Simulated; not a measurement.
# ZnWF3, PBE: a self-consistent calculation at fixed positions

Program: an electronic-structure code (development build), plane waves with its own PAW datasets. The cell is a known structure type with other elements put in, then strained and with its atoms displaced. It was generated, and needn't be a real material.

## Input

Lengths are in Å, energies in eV and positions fractional. Keys for the starting density, mixing and convergence are left out.

```yaml
crystal:
  lattice:
    - [3.914571, 0.055224, 0.021569]
    - [0.055224, 3.879003, 0.032286]
    - [0.021569, 0.032286, 3.735808]
  atoms:
    - { symbol: Zn, position: [0.549442, 0.475719, 0.527804] }
    - { symbol: W, position: [0.033339, 0.062631, 0.95858] }
    - { symbol: F, position: [0.544239, 0.465021, 0.980753] }
    - { symbol: F, position: [0.038543, 0.448273, 0.537323] }
    - { symbol: F, position: [0.463857, 0.017084, 0.48365] }
kpoints:
  mp_grid: { grid: [5, 5, 5], shift: [0.5, 0.0, 0.0] }
magnetization:
  spin_polarized: false
scf:
  occupations: { method: cold, width: 0.1702 }
  lower_state_search: "off"
hamiltonian:
  pseudopotentials: { kind: paw }
  xc: pbe
basis:
  ecutwfc: 420
```

## Result

- Free energy: -16120.0969 eV per cell, -3224.0194 eV per atom (its zero depends on the PAW datasets)
- Energy extrapolated to zero smearing: -16120.0969 eV per cell
- Valence electrons: 47
- k-points at the start of the run: 63
- Spin: not polarised

Electrons near each atom are the smooth valence density's integral over a sphere (radii in Å: Zn 1.40, W 1.40, F 0.96). The spheres may overlap, only waves up to 11 Å⁻¹ are summed, and the values aren't ionic charges.

| Atom | Electrons |
|---|---|
| Zn 1 | 12.90 |
| W 2 | 12.02 |
| F 3 | 6.84 |
| F 4 | 6.78 |
| F 5 | 6.75 |

Long-wave Fourier components of the smooth valence density, as its integral over the cell times exp(-iG·r), in electrons:

| h k l | d, Å | Re | Im |
|---|---|---|---|
| 1 0 0 | 3.913 | -5.69 | -0.14 |
| 0 1 0 | 3.877 | -6.31 | -8.77 |
| 0 0 1 | 3.735 | -6.22 | 5.42 |
| 1 1 0 | 2.794 | 8.29 | -6.39 |
| 1 0 1 | 2.717 | 8.74 | 1.41 |
| 1 -1 0 | 2.716 | 8.90 | -3.69 |
| 0 1 1 | 2.713 | 9.45 | -2.24 |
| 1 0 -1 | 2.687 | 8.84 | -1.38 |
| 0 1 -1 | 2.668 | 6.78 | 1.89 |
| 1 1 1 | 2.259 | 11.1 | 1.27 |
| 1 1 -1 | 2.216 | 9.02 | -3.24 |
| 1 -1 -1 | 2.201 | 9.96 | -1.32 |
| 1 -1 1 | 2.192 | 9.76 | 3.35 |
| 2 0 0 | 1.957 | 19.0 | -7.46 |

This state isn't known to be the ground state.
